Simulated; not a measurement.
# Pt4Zn4As6, PBE: a self-consistent calculation at fixed positions

Program: an electronic-structure code (development build), plane waves with its own PAW datasets. The cell is a known structure type with other elements put in, then strained and with its atoms displaced. It was generated, and needn't be a real material.

## Input

Lengths are in Å, energies in eV and positions fractional. Keys for the starting density, mixing and convergence are left out.

```yaml
crystal:
  lattice:
    - [0.003579, 3.97644, 0.030825]
    - [7.382981, -1.981477, -0.018168]
    - [-0.870767, 1.918313, -8.749024]
  atoms:
    - { symbol: Pt, position: [0.249076, 0.842892, 0.341385] }
    - { symbol: Pt, position: [0.746071, 0.128496, 0.669997] }
    - { symbol: Pt, position: [0.412591, 0.742115, 0.9487] }
    - { symbol: Pt, position: [0.580345, 0.257636, 0.055117] }
    - { symbol: Zn, position: [0.031917, 0.773454, 0.692908] }
    - { symbol: Zn, position: [0.97489, 0.241863, 0.310754] }
    - { symbol: Zn, position: [0.445245, 0.489903, 0.649179] }
    - { symbol: Zn, position: [0.579207, 0.514452, 0.352703] }
    - { symbol: As, position: [0.087489, 0.037126, 0.860911] }
    - { symbol: As, position: [0.910624, 0.003157, 0.110441] }
    - { symbol: As, position: [0.161203, 0.50262, 0.202126] }
    - { symbol: As, position: [0.80947, 0.486174, 0.804734] }
    - { symbol: As, position: [0.416889, 0.246261, 0.453543] }
    - { symbol: As, position: [0.604605, 0.782429, 0.534676] }
kpoints:
  mp_grid: { grid: [5, 3, 2], shift: [0.5, 0.5, 0.0] }
magnetization:
  spin_polarized: false
scf:
  occupations: { method: fermi_dirac }
  lower_state_search: "off"
hamiltonian:
  pseudopotentials: { kind: paw }
  xc: pbe
basis:
  ecutwfc: 420
```

## Result

- Free energy: -92499.5643 eV per cell, -6607.1117 eV per atom (its zero depends on the PAW datasets)
- Energy extrapolated to zero smearing: -92499.4420 eV per cell
- Valence electrons: 210
- k-points at the start of the run: 16
- Spin: not polarised

Electrons near each atom are the smooth valence density's integral over a sphere (radii in Å: Pt 1.40, Zn 1.40, As 1.40). The spheres may overlap, only waves up to 11 Å⁻¹ are summed, and the values aren't ionic charges.

| Atom | Electrons |
|---|---|
| Pt 1 | 16.79 |
| Pt 2 | 16.78 |
| Pt 3 | 16.69 |
| Pt 4 | 16.77 |
| Zn 5 | 11.59 |
| Zn 6 | 11.80 |
| Zn 7 | 11.68 |
| Zn 8 | 11.77 |
| As 9 | 14.16 |
| As 10 | 14.11 |
| As 11 | 14.22 |
| As 12 | 14.12 |
| As 13 | 14.33 |
| As 14 | 14.27 |

Long-wave Fourier components of the smooth valence density, as its integral over the cell times exp(-iG·r), in electrons:

| h k l | d, Å | Re | Im |
|---|---|---|---|
| 0 0 1 | 8.764 | -5.65 | 1.01 |
| 0 1 0 | 7.349 | 1.58 | -2.68 |
| 0 1 -1 | 5.926 | 18.8 | -9.14 |
| 0 1 1 | 5.376 | -3.26 | 1.36 |
| 0 0 2 | 4.382 | -9.74 | 3.25 |
| 0 1 -2 | 3.938 | 25.0 | 6.01 |
| 1 0 0 | 3.782 | -10.7 | 2.75 |
| 1 -1 1 | 3.757 | 1.32 | 5.93 |
| 1 -1 0 | 3.741 | 3.44 | 2.37 |
| 1 0 1 | 3.718 | -4.92 | -0.39 |
| 0 2 0 | 3.674 | -8.76 | 0.20 |
| 0 1 2 | 3.610 | 7.52 | -1.17 |
| 0 2 -1 | 3.514 | 1.58 | -12.8 |
| 0 2 1 | 3.275 | 31.9 | -1.80 |

This state isn't known to be the ground state.
